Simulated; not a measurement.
# Pd2Si2Na, PBE: a self-consistent calculation at fixed positions

Program: an electronic-structure code (development build), plane waves with its own PAW datasets. The cell is a known structure type with other elements put in, then strained and with its atoms displaced. It was generated, and needn't be a real material.

## Input

Lengths are in Å, energies in eV and positions fractional. Keys for the starting density, mixing and convergence are left out.

```yaml
crystal:
  lattice:
    - [-0.033839, 4.063591, -0.027897]
    - [4.044577, -0.033839, 0.063065]
    - [1.930662, 2.047924, -4.813038]
  atoms:
    - { symbol: Pd, position: [0.765367, 0.236717, 0.504532] }
    - { symbol: Pd, position: [0.282221, 0.755416, 0.497591] }
    - { symbol: Si, position: [0.412593, 0.329196, 0.278709] }
    - { symbol: Si, position: [0.581245, 0.595374, 0.791722] }
    - { symbol: Na, position: [0.997792, 0.018324, 0.009097] }
kpoints:
  mp_grid: { grid: [5, 5, 4], shift: [0.0, 0.0, 0.0] }
magnetization:
  spin_polarized: false
scf:
  occupations: { method: cold, width: 0.0483 }
  lower_state_search: "off"
hamiltonian:
  pseudopotentials: { kind: paw }
  xc: pbe
basis:
  ecutwfc: 420
```

## Result

- Free energy: -16705.3196 eV per cell, -3341.0639 eV per atom (its zero depends on the PAW datasets)
- Energy extrapolated to zero smearing: -16705.3199 eV per cell
- Valence electrons: 53
- k-points at the start of the run: 51
- Spin: not polarised

Electrons near each atom are the smooth valence density's integral over a sphere (radii in Å: Pd 1.40, Si 1.40, Na 1.40). The spheres may overlap, only waves up to 11 Å⁻¹ are summed, and the values aren't ionic charges.

| Atom | Electrons |
|---|---|
| Pd 1 | 17.68 |
| Pd 2 | 17.71 |
| Si 3 | 4.17 |
| Si 4 | 3.61 |
| Na 5 | 8.43 |

Long-wave Fourier components of the smooth valence density, as its integral over the cell times exp(-iG·r), in electrons:

| h k l | d, Å | Re | Im |
|---|---|---|---|
| 0 0 1 | 4.829 | -22.1 | -0.31 |
| 0 1 0 | 3.771 | 6.49 | -1.37 |
| 1 0 1 | 3.763 | 6.21 | -0.05 |
| 1 0 0 | 3.727 | 2.77 | 0.26 |
| 0 1 1 | 3.689 | 3.46 | -1.29 |
| 1 -1 0 | 2.889 | -14.0 | 4.33 |
| 1 1 1 | 2.843 | -13.8 | 1.97 |
| 0 1 -1 | 2.557 | 5.27 | -0.04 |
| 1 0 2 | 2.540 | 6.73 | -0.94 |
| 1 -1 1 | 2.515 | 25.3 | -2.98 |
| 1 0 -1 | 2.507 | 8.06 | 0.33 |
| 0 1 2 | 2.481 | 6.83 | -1.48 |
| 1 1 0 | 2.463 | 25.2 | -2.95 |
| 1 -1 -1 | 2.446 | 25.1 | -2.05 |

This state isn't known to be the ground state.
